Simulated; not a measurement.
# PdNiO4, a composed functional: a self-consistent calculation at fixed positions

Program: an electronic-structure code (development build), plane waves with its own PAW datasets. The cell is a crystal's, with a point defect. It was generated, and needn't be a real material.

## Input

Lengths are in Å, energies in eV and positions fractional. Keys for the starting density, mixing and convergence are left out.

```yaml
crystal:
  lattice:
    - [-2.60636, 0.005286, 2.624936]
    - [2.588052, 0.005557, 2.606627]
    - [0.000271, 5.220952, 0.010844]
  atoms:
    - { symbol: Pd, position: [0.00454, 0.978592, 0.003813] }
    - { symbol: Ni, position: [0.508341, 0.500371, 0.501206] }
    - { symbol: O, position: [0.990069, 0.482158, 0.247741] }
    - { symbol: O, position: [0.488727, 0.976807, 0.742205] }
    - { symbol: O, position: [0.006421, 0.504875, 0.740114] }
    - { symbol: O, position: [0.517312, 0.001226, 0.267606] }
kpoints:
  mp_grid: { grid: [5, 5, 4], shift: [0.5, 0.5, 0.5] }
magnetization:
  spin_polarized: false
scf:
  occupations: { method: fermi_dirac }
  lower_state_search: "off"
hamiltonian:
  pseudopotentials: { kind: paw }
  xc: { exchange: { rpbe: 0.7, slater: 0.3 }, correlation: pbesol }
basis:
  ecutwfc: 420
```

## Result

- Free energy: -14997.2710 eV per cell, -2499.5452 eV per atom (its zero depends on the PAW datasets)
- Energy extrapolated to zero smearing: -14997.1797 eV per cell
- Valence electrons: 60
- k-points at the start of the run: 50
- Spin: not polarised

Electrons near each atom are the smooth valence density's integral over a sphere (radii in Å: Pd 1.40, Ni 1.38, O 0.95). The spheres may overlap, only waves up to 11 Å⁻¹ are summed, and the values aren't ionic charges.

| Atom | Electrons |
|---|---|
| Pd 1 | 16.92 |
| Ni 2 | 17.15 |
| O 3 | 5.37 |
| O 4 | 5.36 |
| O 5 | 5.37 |
| O 6 | 5.37 |

Long-wave Fourier components of the smooth valence density, as its integral over the cell times exp(-iG·r), in electrons:

| h k l | d, Å | Re | Im |
|---|---|---|---|
| 0 0 1 | 5.221 | -1.98 | -0.22 |
| 1 0 0 | 3.699 | -1.44 | 0.68 |
| 0 1 0 | 3.673 | -1.64 | 2.06 |
| 1 0 1 | 3.022 | 26.6 | -1.46 |
| 1 0 -1 | 3.014 | 24.2 | -0.64 |
| 0 1 1 | 3.008 | 23.1 | 1.04 |
| 0 1 -1 | 3.000 | 25.5 | 1.86 |
| 1 1 0 | 2.616 | 7.14 | -0.40 |
| 0 0 2 | 2.611 | 7.17 | -0.80 |
| 1 -1 0 | 2.597 | 6.90 | -1.35 |
| 1 1 1 | 2.342 | -1.63 | 1.44 |
| 1 1 -1 | 2.335 | -2.29 | 1.68 |
| 1 -1 -1 | 2.325 | -2.24 | -0.78 |
| 1 -1 1 | 2.325 | -1.86 | -1.07 |

This state isn't known to be the ground state.
